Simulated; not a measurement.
# Yb2Ag2, r2SCAN: a self-consistent calculation at fixed positions

Program: an electronic-structure code (development build), plane waves with its own PAW datasets. The cell is a known structure type with other elements put in, at an estimated volume. It was generated, and needn't be a real material.

## Input

Lengths are in Å, energies in eV and positions fractional. Keys for the starting density, mixing and convergence are left out.

```yaml
crystal:
  lattice:
    - [3.53867414, 3.53867414, 0.0]
    - [3.53867414, -3.53867414, 0.0]
    - [0.0, 0.0, 3.53867414]
  atoms:
    - { symbol: Yb, position: [0.0, 0.5, 0.5] }
    - { symbol: Yb, position: [0.5, 0.0, 0.5] }
    - { symbol: Ag, position: [0.0, 0.0, 0.0] }
    - { symbol: Ag, position: [0.5, 0.5, 0.0] }
kpoints:
  mp_grid: { grid: [4, 4, 5], shift: [0.5, 0.5, 0.0] }
magnetization:
  spin_polarized: true
scf:
  occupations: { method: fermi_dirac, width: 0.1324 }
hamiltonian:
  pseudopotentials: { kind: paw }
  xc: r2scan
basis:
  ecutwfc: 500
```

## Result

- Free energy: -42820.9931 eV per cell, -10705.2483 eV per atom (its zero depends on the PAW datasets)
- Energy extrapolated to zero smearing: -42820.7912 eV per cell
- Valence electrons: 86
- k-points at the start of the run: 9
- Spin: collinear, with every site's spin moment under 0.01 μB

Electrons near each atom are the smooth valence density's integral over a sphere (radii in Å: Yb 1.40, Ag 1.40). The spheres may overlap, only waves up to 11 Å⁻¹ are summed, and the values aren't ionic charges.

| Atom | Electrons |
|---|---|
| Yb 1 | 22.07 |
| Yb 2 | 22.07 |
| Ag 3 | 18.20 |
| Ag 4 | 18.20 |

Long-wave Fourier components of the smooth valence density, as its integral over the cell times exp(-iG·r), in electrons:

| h k l | d, Å | Re | Im |
|---|---|---|---|
| 0 0 1 | 3.539 | -7.69 | 0.00 |
| 1 1 0 | 3.539 | -7.69 | 0.00 |
| 1 -1 0 | 3.539 | -7.69 | 0.00 |
| 0 2 0 | 2.502 | 50.7 | 0.00 |
| 1 1 1 | 2.502 | 50.7 | 0.00 |
| 1 1 -1 | 2.502 | 50.7 | 0.00 |
| 1 -1 1 | 2.502 | 50.7 | 0.00 |
| 1 -1 -1 | 2.502 | 50.7 | 0.00 |
| 2 0 0 | 2.502 | 50.7 | 0.00 |
| 0 2 1 | 2.043 | -7.51 | 0.00 |
| 0 2 -1 | 2.043 | -7.51 | 0.00 |
| 2 0 1 | 2.043 | -7.51 | 0.00 |
| 2 0 -1 | 2.043 | -7.51 | 0.00 |
| 0 0 2 | 1.769 | 34.4 | 0.00 |

This state isn't known to be the ground state.
